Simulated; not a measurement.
# NdRu2Ge2, PBE +U: a self-consistent calculation at fixed positions

Program: an electronic-structure code (development build), plane waves with its own PAW datasets. The cell is a known structure type with other elements put in, then strained and with its atoms displaced. It was generated, and needn't be a real material.

## Input

Lengths are in Å, energies in eV and positions fractional. Keys for the starting density, mixing and convergence are left out.

```yaml
crystal:
  lattice:
    - [0.083028, 4.228229, 0.028187]
    - [4.13187, 0.083028, 0.007475]
    - [2.098122, 2.12046, -5.361434]
  atoms:
    - { symbol: Nd, position: [0.996847, 0.978069, 0.029962] }
    - { symbol: Ru, position: [0.670256, 0.205334, 0.570607] }
    - { symbol: Ru, position: [0.298384, 0.792455, 0.459764] }
    - { symbol: Ge, position: [0.353263, 0.324398, 0.285568] }
    - { symbol: Ge, position: [0.574775, 0.625745, 0.8154] }
kpoints:
  mp_grid: { grid: [5, 5, 4], shift: [0.0, 0.5, 0.5] }
magnetization:
  spin_polarized: false
scf:
  occupations: { method: cold, width: 0.1387 }
hamiltonian:
  pseudopotentials: { kind: paw }
  xc: pbe
  hubbard:
    projectors: all-electron-ortho-atomic
    sites: [{ species: Nd, l: f, u: 7.71, j: 0.56 }]
basis:
  ecutwfc: 420
```

## Result

- Free energy: -27674.1460 eV per cell, -5534.8292 eV per atom (its zero depends on the PAW datasets)
- Energy extrapolated to zero smearing: -27674.1466 eV per cell
- Valence electrons: 74
- k-points at the start of the run: 50
- Spin: not polarised

Electrons near each atom are the smooth valence density's integral over a sphere (radii in Å: Nd 1.40, Ru 1.40, Ge 1.40). The spheres may overlap, only waves up to 11 Å⁻¹ are summed, and the values aren't ionic charges.

| Atom | Electrons |
|---|---|
| Nd 1 | 11.59 |
| Ru 2 | 15.23 |
| Ru 3 | 15.45 |
| Ge 4 | 13.85 |
| Ge 5 | 13.29 |

Eigenvalues of the Hubbard occupation matrices (for one spin):

- Nd 1 4f: 0.00 0.00 0.00 0.00 0.01 0.73 0.98

Long-wave Fourier components of the smooth valence density, as the integral over the cell of the density times exp(-iG·r), in electrons:

| h k l | d, Å | Re | Im |
|---|---|---|---|
| 0 0 1 | 5.379 | -12.7 | -0.30 |
| 1 0 0 | 3.951 | -17.1 | -4.57 |
| 1 0 1 | 3.916 | -5.83 | -0.04 |
| 0 1 0 | 3.859 | 2.32 | -0.74 |
| 0 1 1 | 3.851 | -8.31 | 2.41 |
| 1 1 1 | 3.014 | 7.35 | 0.88 |
| 1 -1 0 | 2.896 | 6.07 | -1.20 |
| 1 0 -1 | 2.752 | 26.6 | 8.92 |
| 1 0 2 | 2.717 | 21.1 | -7.09 |
| 0 1 -1 | 2.712 | 7.42 | 7.07 |
| 0 1 2 | 2.703 | 5.32 | -3.55 |
| 0 0 2 | 2.689 | 3.78 | 6.07 |
| 1 1 0 | 2.642 | 17.4 | 1.76 |
| 1 1 2 | 2.616 | 26.5 | -3.75 |

A later search on this cell and these settings reached a state 3.7 meV per atom lower, so the state above isn't the ground state. Spin polarisation was switched off, and a magnetic state may lie much lower.
